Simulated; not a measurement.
# Y2Ni4, a composed functional: a self-consistent calculation at fixed positions

Program: an electronic-structure code (development build), plane waves with its own PAW datasets. The cell matches entry 1538660 of the Crystallography Open Database, at 0.996 times its volume per atom.

## Input

Lengths are in Å, energies in eV and positions fractional. Keys for the starting density, mixing and convergence are left out.

```yaml
crystal:
  lattice:
    - [0.0, 3.58063122, 3.58063122]
    - [3.58063122, 0.0, 3.58063122]
    - [3.58063122, 3.58063122, 0.0]
  atoms:
    - { symbol: "Y", position: [0.0, 0.0, 0.0] }
    - { symbol: "Y", position: [0.25, 0.25, 0.25] }
    - { symbol: Ni, position: [0.625, 0.625, 0.625], spin: 2.0 }
    - { symbol: Ni, position: [0.125, 0.625, 0.625], spin: -2.0 }
    - { symbol: Ni, position: [0.625, 0.625, 0.125], spin: 2.0 }
    - { symbol: Ni, position: [0.625, 0.125, 0.625], spin: -2.0 }
kpoints:
  mp_grid: { grid: [4, 4, 4], shift: [0, 0, 0] }
magnetization:
  spin_polarized: true
scf:
  occupations: { method: fermi_dirac }
hamiltonian:
  pseudopotentials: { kind: paw }
  xc: { exchange: pbe, correlation: pbe, exx: { coeff: 0.353 } }
basis:
  ecutwfc: 420
```

## Result

- Free energy: -31053.9400 eV per cell, -5175.6567 eV per atom (its zero depends on the PAW datasets)
- Energy extrapolated to zero smearing: -31053.9342 eV per cell
- Valence electrons: 94
- k-points at the start of the run: 18
- Spin: collinear
- Total spin moment of the cell: about 0.1 μB

Electrons near each atom are the smooth valence density's integral over a sphere (radii in Å: Y 1.40, Ni 1.38). The spheres may overlap, only waves up to 11 Å⁻¹ are summed, and the values aren't ionic charges. The spin moments are the program's own, from other spheres that don't overlap.

| Atom | Electrons | Spin moment, μB |
|---|---|---|
| Y 1 | 8.99 | 0.01 |
| Y 2 | 8.99 | 0.01 |
| Ni 3 | 17.80 | 0.95 |
| Ni 4 | 17.80 | -0.93 |
| Ni 5 | 17.80 | 0.95 |
| Ni 6 | 17.80 | -0.93 |

Long-wave Fourier components of the smooth valence density, as its integral over the cell times exp(-iG·r), in electrons:

| h k l | d, Å | Re | Im |
|---|---|---|---|
| 0 0 1 | 4.135 | -14.7 | 14.7 |
| 0 1 0 | 4.135 | -14.7 | 14.7 |
| 1 0 0 | 4.135 | -14.7 | 14.7 |
| 1 1 1 | 4.135 | -14.7 | -14.7 |
| 0 1 -1 | 2.532 | 8.24 | 0.00 |
| 1 0 -1 | 2.532 | 8.25 | 0.00 |
| 1 1 2 | 2.532 | 8.36 | 0.00 |
| 1 2 1 | 2.532 | 8.25 | 0.00 |
| 1 -1 0 | 2.532 | 8.36 | 0.00 |
| 2 1 1 | 2.532 | 8.24 | 0.00 |
| 0 1 2 | 2.159 | 19.0 | 19.0 |
| 0 2 1 | 2.159 | 19.2 | 19.2 |
| 1 0 2 | 2.159 | 19.1 | 19.1 |
| 1 1 -1 | 2.159 | 19.0 | -19.0 |

This state isn't known to be the ground state.
